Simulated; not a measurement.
# NaSZr2F11, PBE: a self-consistent calculation at fixed positions

Program: an electronic-structure code (development build), plane waves with its own PAW datasets. The cell is a known structure type with other elements put in, then strained and with its atoms displaced. It was generated, and needn't be a real material.

## Input

Lengths are in Å, energies in eV and positions fractional. Keys for the starting density, mixing and convergence are left out.

```yaml
crystal:
  lattice:
    - [4.680376, 3.577593, -0.055091]
    - [4.683925, -3.582372, -0.032705]
    - [3.606152, 0.02132, -7.238864]
  atoms:
    - { symbol: Na, position: [0.994648, 0.004779, 0.998372] }
    - { symbol: S, position: [0.995986, 0.006888, 0.497545] }
    - { symbol: Zr, position: [0.521913, 0.508299, 0.767978] }
    - { symbol: Zr, position: [0.519063, 0.482839, 0.234759] }
    - { symbol: F, position: [0.48736, 0.492081, 0.509798] }
    - { symbol: F, position: [0.331865, 0.669303, 0.995683] }
    - { symbol: F, position: [0.679894, 0.336198, 0.998953] }
    - { symbol: F, position: [0.272108, 0.247745, 0.340039] }
    - { symbol: F, position: [0.741938, 0.748255, 0.651578] }
    - { symbol: F, position: [0.256355, 0.272055, 0.877802] }
    - { symbol: F, position: [0.733075, 0.731518, 0.108588] }
    - { symbol: F, position: [0.215488, 0.797666, 0.701495] }
    - { symbol: F, position: [0.192499, 0.775919, 0.310397] }
    - { symbol: F, position: [0.778727, 0.181944, 0.319369] }
    - { symbol: F, position: [0.811832, 0.228678, 0.690574] }
kpoints:
  mp_grid: { grid: [4, 4, 3], shift: [0.5, 0.0, 0.0] }
magnetization:
  spin_polarized: false
scf:
  occupations: { method: gaussian, width: 0.2329 }
  lower_state_search: "off"
hamiltonian:
  pseudopotentials: { kind: paw }
  xc: pbe
basis:
  ecutwfc: 420
```

## Result

- Free energy: -19659.3002 eV per cell, -1310.6200 eV per atom (its zero depends on the PAW datasets)
- Energy extrapolated to zero smearing: -19659.1520 eV per cell
- Valence electrons: 116
- k-points at the start of the run: 24
- Spin: not polarised

Electrons near each atom are the smooth valence density's integral over a sphere (radii in Å: Na 1.40, S 1.32, Zr 1.40, F 0.96). The spheres may overlap, only waves up to 11 Å⁻¹ are summed, and the values aren't ionic charges.

| Atom | Electrons |
|---|---|
| Na 1 | 8.29 |
| S 2 | 4.72 |
| Zr 3 | 10.11 |
| Zr 4 | 10.11 |
| F 5 | 6.72 |
| F 6 | 6.71 |
| F 7 | 6.74 |
| F 8 | 6.69 |
| F 9 | 6.73 |
| F 10 | 6.69 |
| F 11 | 6.74 |
| F 12 | 6.64 |
| F 13 | 6.63 |
| F 14 | 6.68 |
| F 15 | 6.67 |

Long-wave Fourier components of the smooth valence density, as its integral over the cell times exp(-iG·r), in electrons:

| h k l | d, Å | Re | Im |
|---|---|---|---|
| 0 0 1 | 7.205 | 4.93 | 1.29 |
| 0 1 0 | 5.443 | -13.8 | -0.85 |
| 1 0 0 | 5.423 | -12.9 | 2.13 |
| 1 0 1 | 5.136 | -1.85 | 1.14 |
| 0 1 1 | 5.120 | -4.79 | -0.56 |
| 1 1 1 | 4.637 | 5.63 | -1.88 |
| 1 1 0 | 4.171 | 44.3 | -0.65 |
| 0 1 -1 | 3.838 | 1.65 | 2.41 |
| 1 0 -1 | 3.817 | 1.79 | -0.34 |
| 1 1 2 | 3.674 | -5.69 | 2.01 |
| 0 0 2 | 3.602 | -5.85 | 1.25 |
| 1 -1 0 | 3.580 | 26.3 | -0.88 |
| 1 0 2 | 3.528 | 29.6 | 1.38 |
| 0 1 2 | 3.512 | 28.2 | 1.80 |

This state isn't known to be the ground state.
